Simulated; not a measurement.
# Rh2Eu2Tl4, a composed functional: a self-consistent calculation at fixed positions

Program: an electronic-structure code (development build), plane waves with its own PAW datasets. The cell is a known structure type with other elements put in, then strained and with its atoms displaced. It was generated, and needn't be a real material.

## Input

Lengths are in Å, energies in eV and positions fractional. Keys for the starting density, mixing and convergence are left out.

```yaml
crystal:
  lattice:
    - [4.486545, -0.164147, -0.098908]
    - [2.441281, -5.344326, 0.080759]
    - [0.179766, 0.196193, -8.107214]
  atoms:
    - { symbol: Rh, position: [0.270526, 0.432067, 0.815576] }
    - { symbol: Rh, position: [0.722983, 0.585109, 0.22625] }
    - { symbol: Eu, position: [0.589508, 0.859038, 0.741844] }
    - { symbol: Eu, position: [0.437928, 0.146269, 0.25183] }
    - { symbol: Tl, position: [0.163551, 0.710893, 0.462831] }
    - { symbol: Tl, position: [0.768437, 0.319709, 0.959069] }
    - { symbol: Tl, position: [0.847148, 0.237885, 0.55615] }
    - { symbol: Tl, position: [0.149555, 0.713789, 0.063128] }
kpoints:
  mp_grid: { grid: [5, 4, 3], shift: [0.5, 0.0, 0.5] }
magnetization:
  spin_polarized: false
scf:
  occupations: { method: fermi_dirac }
  lower_state_search: "off"
hamiltonian:
  pseudopotentials: { kind: paw }
  xc:
    exchange: { pbe: { weight: 1.0, kappa: 0.529, mu: 0.2467 } }
    correlation: lyp
basis:
  ecutwfc: 420
```

## Result

- Free energy: -76187.9804 eV per cell, -9523.4976 eV per atom (its zero depends on the PAW datasets)
- Energy extrapolated to zero smearing: -76187.4651 eV per cell
- Valence electrons: 120
- k-points at the start of the run: 31
- Spin: not polarised

Electrons near each atom are the smooth valence density's integral over a sphere (radii in Å: Rh 1.40, Eu 1.40, Tl 1.40). The spheres may overlap, only waves up to 11 Å⁻¹ are summed, and the values aren't ionic charges.

| Atom | Electrons |
|---|---|
| Rh 1 | 16.48 |
| Rh 2 | 16.31 |
| Eu 3 | 14.76 |
| Eu 4 | 14.77 |
| Tl 5 | 11.43 |
| Tl 6 | 11.67 |
| Tl 7 | 11.40 |
| Tl 8 | 11.63 |

Long-wave Fourier components of the smooth valence density, as its integral over the cell times exp(-iG·r), in electrons:

| h k l | d, Å | Re | Im |
|---|---|---|---|
| 0 0 1 | 8.093 | 7.51 | -1.39 |
| 0 1 0 | 5.246 | -17.4 | 1.53 |
| 0 1 -1 | 4.509 | -15.2 | -2.65 |
| 0 1 1 | 4.303 | -7.85 | -0.37 |
| 1 1 0 | 4.232 | -2.63 | 6.62 |
| 0 0 2 | 4.047 | -16.5 | 1.04 |
| 1 0 0 | 4.007 | -8.90 | 3.08 |
| 1 1 1 | 3.788 | -8.92 | 3.98 |
| 1 1 -1 | 3.715 | 4.78 | 2.05 |
| 1 0 1 | 3.683 | 0.92 | -0.52 |
| 1 0 -1 | 3.506 | -7.92 | -1.55 |
| 0 1 -2 | 3.287 | -8.09 | 4.81 |
| 0 1 2 | 3.127 | 5.27 | -8.73 |
| 1 1 2 | 2.960 | 30.1 | 0.57 |

A later search on this cell and these settings reached a state 4.4 meV per atom lower, so the state above isn't the ground state.
